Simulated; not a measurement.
# La2Mg4, PBEsol: a self-consistent calculation at fixed positions

Program: an electronic-structure code (development build), plane waves with its own PAW datasets. The cell matches entry 1538204 of the Crystallography Open Database, at 1.018 times its volume per atom.

## Input

Lengths are in Å, energies in eV and positions fractional. Keys for the starting density, mixing and convergence are left out.

```yaml
crystal:
  lattice:
    - [0.0, 4.41923695, 4.41923695]
    - [4.41923695, 0.0, 4.41923695]
    - [4.41923695, 4.41923695, 0.0]
  atoms:
    - { symbol: La, position: [0.0, 0.0, 0.0] }
    - { symbol: La, position: [0.25, 0.25, 0.25] }
    - { symbol: Mg, position: [0.625, 0.625, 0.625] }
    - { symbol: Mg, position: [0.125, 0.625, 0.625] }
    - { symbol: Mg, position: [0.625, 0.625, 0.125] }
    - { symbol: Mg, position: [0.625, 0.125, 0.625] }
kpoints:
  mp_grid: { grid: [4, 4, 4], shift: [0.0, 0.0, 0.0] }
magnetization:
  spin_polarized: false
scf:
  occupations: { method: fermi_dirac }
hamiltonian:
  pseudopotentials: { kind: paw }
  xc: pbesol
basis:
  ecutwfc: 420
```

## Result

- Free energy: -19971.4027 eV per cell, -3328.5671 eV per atom (its zero depends on the PAW datasets)
- Energy extrapolated to zero smearing: -19971.2801 eV per cell
- Valence electrons: 62
- k-points at the start of the run: 8
- Spin: not polarised

Electrons near each atom are the smooth valence density's integral over a sphere (radii in Å: La 1.40, Mg 1.40). The spheres may overlap, only waves up to 11 Å⁻¹ are summed, and the values aren't ionic charges.

| Atom | Electrons |
|---|---|
| La 1 | 8.18 |
| La 2 | 8.18 |
| Mg 3 | 8.91 |
| Mg 4 | 8.91 |
| Mg 5 | 8.91 |
| Mg 6 | 8.91 |

Long-wave Fourier components of the smooth valence density, as its integral over the cell times exp(-iG·r), in electrons:

| h k l | d, Å | Re | Im |
|---|---|---|---|
| 0 0 1 | 5.103 | -4.77 | 4.77 |
| 0 1 0 | 5.103 | -4.77 | 4.77 |
| 1 0 0 | 5.103 | -4.77 | 4.77 |
| 1 1 1 | 5.103 | -4.77 | -4.77 |
| 0 1 -1 | 3.125 | 8.35 | 0.00 |
| 1 0 -1 | 3.125 | 8.35 | 0.00 |
| 1 1 2 | 3.125 | 8.35 | 0.00 |
| 1 2 1 | 3.125 | 8.35 | 0.00 |
| 1 -1 0 | 3.125 | 8.35 | 0.00 |
| 2 1 1 | 3.125 | 8.35 | 0.00 |
| 1 1 -1 | 2.665 | 12.7 | -12.7 |
| 1 2 0 | 2.665 | 12.7 | 12.7 |
| 1 2 2 | 2.665 | 12.7 | -12.7 |
| 2 1 0 | 2.665 | 12.7 | 12.7 |

This state isn't known to be the ground state.
